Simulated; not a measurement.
# MgSnIr2, r2SCAN: a self-consistent calculation at fixed positions

Program: an electronic-structure code (development build), plane waves with its own PAW datasets. The cell is a known structure type with other elements put in, then strained and with its atoms displaced. It was generated, and needn't be a real material.

## Input

Lengths are in Å, energies in eV and positions fractional. Keys for the starting density, mixing and convergence are left out.

```yaml
crystal:
  lattice:
    - [0.006844, 3.026679, 3.249077]
    - [3.276211, -0.007796, 3.263718]
    - [3.248968, 3.014076, 0.019447]
  atoms:
    - { symbol: Mg, position: [0.554637, 0.399968, 0.440126] }
    - { symbol: Sn, position: [0.120453, 0.951018, 0.952658] }
    - { symbol: Ir, position: [0.237958, 0.227338, 0.257099] }
    - { symbol: Ir, position: [0.719414, 0.814052, 0.821] }
kpoints:
  mp_grid: { grid: [5, 5, 5], shift: [0.5, 0.0, 0.0] }
magnetization:
  spin_polarized: false
scf:
  occupations: { method: fermi_dirac }
  lower_state_search: "off"
hamiltonian:
  pseudopotentials: { kind: paw }
  xc: r2scan
basis:
  ecutwfc: 500
```

## Result

- Free energy: -31860.2575 eV per cell, -7965.0644 eV per atom (its zero depends on the PAW datasets)
- Energy extrapolated to zero smearing: -31860.2310 eV per cell
- Valence electrons: 58
- k-points at the start of the run: 63
- Spin: not polarised

Electrons near each atom are the smooth valence density's integral over a sphere (radii in Å: Mg 1.40, Sn 1.40, Ir 1.40). The spheres may overlap, only waves up to 11 Å⁻¹ are summed, and the values aren't ionic charges.

| Atom | Electrons |
|---|---|
| Mg 1 | 9.89 |
| Sn 2 | 12.93 |
| Ir 3 | 16.20 |
| Ir 4 | 16.48 |

Long-wave Fourier components of the smooth valence density, as its integral over the cell times exp(-iG·r), in electrons:

| h k l | d, Å | Re | Im |
|---|---|---|---|
| 0 1 0 | 3.680 | 9.17 | -2.55 |
| 1 1 1 | 3.667 | -6.05 | -3.94 |
| 1 0 0 | 3.659 | -1.84 | -4.00 |
| 0 0 1 | 3.639 | 6.40 | -1.25 |
| 0 1 1 | 3.259 | -6.78 | 18.5 |
| 1 1 0 | 3.247 | -6.21 | -1.83 |
| 1 0 1 | 3.024 | -5.43 | -1.23 |
| 1 2 1 | 2.312 | 18.3 | 2.91 |
| 1 0 -1 | 2.288 | 20.5 | -4.30 |
| 1 -1 0 | 2.224 | 18.8 | -6.84 |
| 2 1 1 | 2.215 | 22.0 | -4.09 |
| 0 1 -1 | 2.211 | 25.1 | 3.13 |
| 1 1 2 | 2.210 | 18.7 | 0.91 |
| 0 2 1 | 1.959 | -3.06 | 2.06 |

This state isn't known to be the ground state.
